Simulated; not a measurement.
# Ga4Mn2Co2, PBE: a self-consistent calculation at fixed positions

Program: an electronic-structure code (development build), plane waves with its own PAW datasets. The cell is strained, with displaced atoms. It was generated, and needn't be a real material.

## Input

Lengths are in Å, energies in eV and positions fractional. Keys for the starting density, mixing and convergence are left out.

```yaml
crystal:
  lattice:
    - [-5.925589, 2.91432, 2.946862]
    - [2.94421, 0.002003, 2.90769]
    - [2.974024, 2.96459, -0.027811]
  atoms:
    - { symbol: Ga, position: [0.121236, 0.3638, 0.370134] }
    - { symbol: Ga, position: [0.624031, 0.864152, 0.889734] }
    - { symbol: Ga, position: [0.372702, 0.102831, 0.120238] }
    - { symbol: Ga, position: [0.880594, 0.637914, 0.630357] }
    - { symbol: Mn, position: [0.250553, 0.753457, 0.74543] }
    - { symbol: Mn, position: [0.751437, 0.250366, 0.245827] }
    - { symbol: Co, position: [0.005093, 0.983613, 0.014796] }
    - { symbol: Co, position: [0.49893, 0.504807, 0.499093] }
kpoints:
  mp_grid: { grid: [3, 5, 5], shift: [0.0, 0.5, 0.5] }
magnetization:
  spin_polarized: false
scf:
  occupations: { method: fermi_dirac }
  lower_state_search: "off"
hamiltonian:
  pseudopotentials: { kind: paw }
  xc: pbe
basis:
  ecutwfc: 420
```

## Result

- Free energy: -33182.3524 eV per cell, -4147.7941 eV per atom (its zero depends on the PAW datasets)
- Energy extrapolated to zero smearing: -33182.1455 eV per cell
- Valence electrons: 116
- k-points at the start of the run: 38
- Spin: not polarised

Electrons near each atom are the smooth valence density's integral over a sphere (radii in Å: Ga 1.40, Mn 1.40, Co 1.39). The spheres may overlap, only waves up to 11 Å⁻¹ are summed, and the values aren't ionic charges.

| Atom | Electrons |
|---|---|
| Ga 1 | 12.52 |
| Ga 2 | 12.49 |
| Ga 3 | 12.51 |
| Ga 4 | 12.49 |
| Mn 5 | 14.90 |
| Mn 6 | 14.88 |
| Co 7 | 16.99 |
| Co 8 | 16.96 |

Long-wave Fourier components of the smooth valence density, as its integral over the cell times exp(-iG·r), in electrons:

| h k l | d, Å | Re | Im |
|---|---|---|---|
| 1 0 0 | 6.791 | 0.63 | -0.89 |
| 0 0 1 | 3.577 | 1.21 | -1.81 |
| 1 -1 -1 | 3.561 | -2.72 | -1.81 |
| 0 1 0 | 3.527 | 1.68 | 3.40 |
| 1 0 -1 | 3.433 | 3.29 | 1.57 |
| 2 0 0 | 3.396 | 5.31 | -0.41 |
| 0 1 1 | 3.389 | 4.14 | -0.39 |
| 1 -1 0 | 3.387 | 4.52 | -1.39 |
| 2 -1 -1 | 2.961 | 9.82 | -0.01 |
| 1 0 1 | 2.951 | 9.70 | -0.46 |
| 1 1 0 | 2.924 | 9.85 | -1.65 |
| 2 0 -1 | 2.722 | 0.25 | -0.45 |
| 2 -1 0 | 2.698 | 0.11 | -1.61 |
| 1 1 1 | 2.686 | -2.76 | -1.27 |

This state isn't known to be the ground state.
